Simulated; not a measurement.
# La2O5TeCu2Sr, r2SCAN: a self-consistent calculation at fixed positions

Program: an electronic-structure code (development build), plane waves with its own PAW datasets. The cell is a stack of two films. It was generated, and needn't be a real material.

## Input

Lengths are in Å, energies in eV and positions fractional. Keys for the starting density, mixing and convergence are left out.

```yaml
crystal:
  lattice:
    - [4.064524, -0.016642, -0.054755]
    - [1.999688, 8.10858, 0.033629]
    - [-0.09629, 0.054811, 7.096069]
  atoms:
    - { symbol: La, position: [0.439725, 0.018022, 0.269418], spin: 0.0 }
    - { symbol: La, position: [0.778994, 0.379678, 0.228785], spin: 0.0 }
    - { symbol: O, position: [0.327571, 0.285413, 0.370356], spin: 0.0 }
    - { symbol: O, position: [0.907969, 0.122917, 0.123782], spin: 0.0 }
    - { symbol: Te, position: [0.103264, 0.707815, 0.249926], spin: 0.0 }
    - { symbol: O, position: [0.835081, 0.790169, 0.868982], spin: 0.0 }
    - { symbol: Cu, position: [0.572685, 0.299189, 0.629062], spin: 1.0 }
    - { symbol: Cu, position: [0.941542, 0.552927, 0.753027], spin: 1.0 }
    - { symbol: O, position: [0.447367, 0.544733, 0.741286], spin: 0.0 }
    - { symbol: O, position: [0.084157, 0.304602, 0.624807], spin: 0.0 }
    - { symbol: Sr, position: [0.250102, 0.929543, 0.685211], spin: 0.0 }
kpoints:
  mp_grid: { grid: [5, 3, 3], shift: [0.5, 0.0, 0.0] }
magnetization:
  spin_polarized: true
scf:
  occupations: { method: gaussian, width: 0.0753 }
hamiltonian:
  pseudopotentials: { kind: paw }
  xc: r2scan
basis:
  ecutwfc: 500
```

## Result

- Free energy: -39187.5432 eV per cell, -3562.5039 eV per atom (its zero depends on the PAW datasets)
- Energy extrapolated to zero smearing: -39187.5382 eV per cell
- Valence electrons: 116
- k-points at the start of the run: 23
- Spin: collinear
- Total spin moment of the cell: about 0.8 μB

Electrons near each atom are the smooth valence density's integral over a sphere (radii in Å: La 1.40, O 0.95, Te 1.40, Cu 1.40, Sr 1.40). The spheres may overlap, only waves up to 11 Å⁻¹ are summed, and the values aren't ionic charges. The spin moments are the program's own, from other spheres that don't overlap.

| Atom | Electrons | Spin moment, μB |
|---|---|---|
| La 1 | 8.28 | 0.00 |
| La 2 | 8.26 | 0.00 |
| O 3 | 5.71 | 0.03 |
| O 4 | 5.68 | 0.00 |
| Te 5 | 14.16 | 0.14 |
| O 6 | 5.47 | 0.20 |
| Cu 7 | 18.57 | 0.16 |
| Cu 8 | 18.37 | 0.01 |
| O 9 | 5.53 | 0.13 |
| O 10 | 5.54 | 0.03 |
| Sr 11 | 7.97 | 0.00 |

Long-wave Fourier components of the smooth valence density, as its integral over the cell times exp(-iG·r), in electrons:

| h k l | d, Å | Re | Im |
|---|---|---|---|
| 0 1 0 | 8.116 | -19.6 | -8.70 |
| 0 0 1 | 7.093 | -15.4 | 12.5 |
| 0 1 1 | 5.381 | 7.13 | -2.19 |
| 0 1 -1 | 5.302 | 3.73 | 38.0 |
| 0 2 0 | 4.058 | -9.67 | 2.79 |
| 1 0 0 | 3.949 | 9.58 | 1.94 |
| 1 1 0 | 3.934 | -1.50 | 12.9 |
| 0 0 2 | 3.547 | -46.6 | -19.3 |
| 0 2 1 | 3.546 | 4.00 | -1.00 |
| 0 2 -1 | 3.500 | 15.3 | -24.2 |
| 1 0 -1 | 3.495 | 24.0 | 9.63 |
| 1 1 -1 | 3.474 | -3.89 | 3.85 |
| 1 1 1 | 3.408 | 0.87 | -12.7 |
| 1 0 1 | 3.407 | 3.93 | 6.52 |

This state isn't known to be the ground state.
